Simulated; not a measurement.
# Pd2Tl4, a composed functional: a self-consistent calculation at fixed positions

Program: an electronic-structure code (development build), plane waves with its own PAW datasets. The cell is a known structure type with other elements put in, at an estimated volume. It was generated, and needn't be a real material.

## Input

Lengths are in Å, energies in eV and positions fractional. Keys for the starting density, mixing and convergence are left out.

```yaml
crystal:
  lattice:
    - [0.0, 0.0, 5.487584]
    - [3.557131, -3.557131, 2.743792]
    - [3.557131, 3.557131, -2.743792]
  atoms:
    - { symbol: Pd, position: [0.25, 0.0, 0.0] }
    - { symbol: Pd, position: [0.75, 0.0, 0.0] }
    - { symbol: Tl, position: [0.66, 0.5, 0.82] }
    - { symbol: Tl, position: [0.16, 0.18, 0.5] }
    - { symbol: Tl, position: [0.34, 0.5, 0.18] }
    - { symbol: Tl, position: [0.84, 0.82, 0.5] }
kpoints:
  mp_grid: { grid: [4, 4, 4], shift: [0.0, 0.5, 0.5] }
magnetization:
  spin_polarized: false
scf:
  occupations: { method: fermi_dirac, width: 0.0276 }
  lower_state_search: "off"
hamiltonian:
  pseudopotentials: { kind: paw }
  xc:
    exchange: { pbe: { weight: 1.0, kappa: 0.687, mu: 0.1808 } }
    correlation: lyp
basis:
  ecutwfc: 420
```

## Result

- Free energy: -59320.2238 eV per cell, -9886.7040 eV per atom (its zero depends on the PAW datasets)
- Energy extrapolated to zero smearing: -59320.2219 eV per cell
- Valence electrons: 88
- k-points at the start of the run: 11
- Spin: not polarised

Electrons near each atom are the smooth valence density's integral over a sphere (radii in Å: Pd 1.40, Tl 1.40). The spheres may overlap, only waves up to 11 Å⁻¹ are summed, and the values aren't ionic charges.

| Atom | Electrons |
|---|---|
| Pd 1 | 17.25 |
| Pd 2 | 17.25 |
| Tl 3 | 11.29 |
| Tl 4 | 11.29 |
| Tl 5 | 11.29 |
| Tl 6 | 11.29 |

Long-wave Fourier components of the smooth valence density, as its integral over the cell times exp(-iG·r), in electrons:

| h k l | d, Å | Re | Im |
|---|---|---|---|
| 0 1 0 | 5.030 | 19.0 | 0.00 |
| 0 0 1 | 5.030 | 19.0 | 0.00 |
| 0 1 1 | 3.557 | 12.5 | 0.00 |
| 0 1 -1 | 3.557 | 12.5 | 0.00 |
| 1 2 0 | 2.752 | -19.1 | 0.00 |
| 1 0 1 | 2.752 | -19.1 | 0.00 |
| 1 0 -2 | 2.752 | 19.1 | 0.00 |
| 1 1 1 | 2.752 | 19.1 | 0.00 |
| 1 1 -2 | 2.752 | -19.1 | 0.00 |
| 1 2 -1 | 2.752 | 19.1 | 0.00 |
| 1 -1 0 | 2.752 | 19.1 | 0.00 |
| 1 -1 -1 | 2.752 | -19.1 | 0.00 |
| 2 1 -1 | 2.744 | 3.30 | 0.00 |
| 0 2 0 | 2.515 | 23.7 | 0.00 |

This state isn't known to be the ground state.
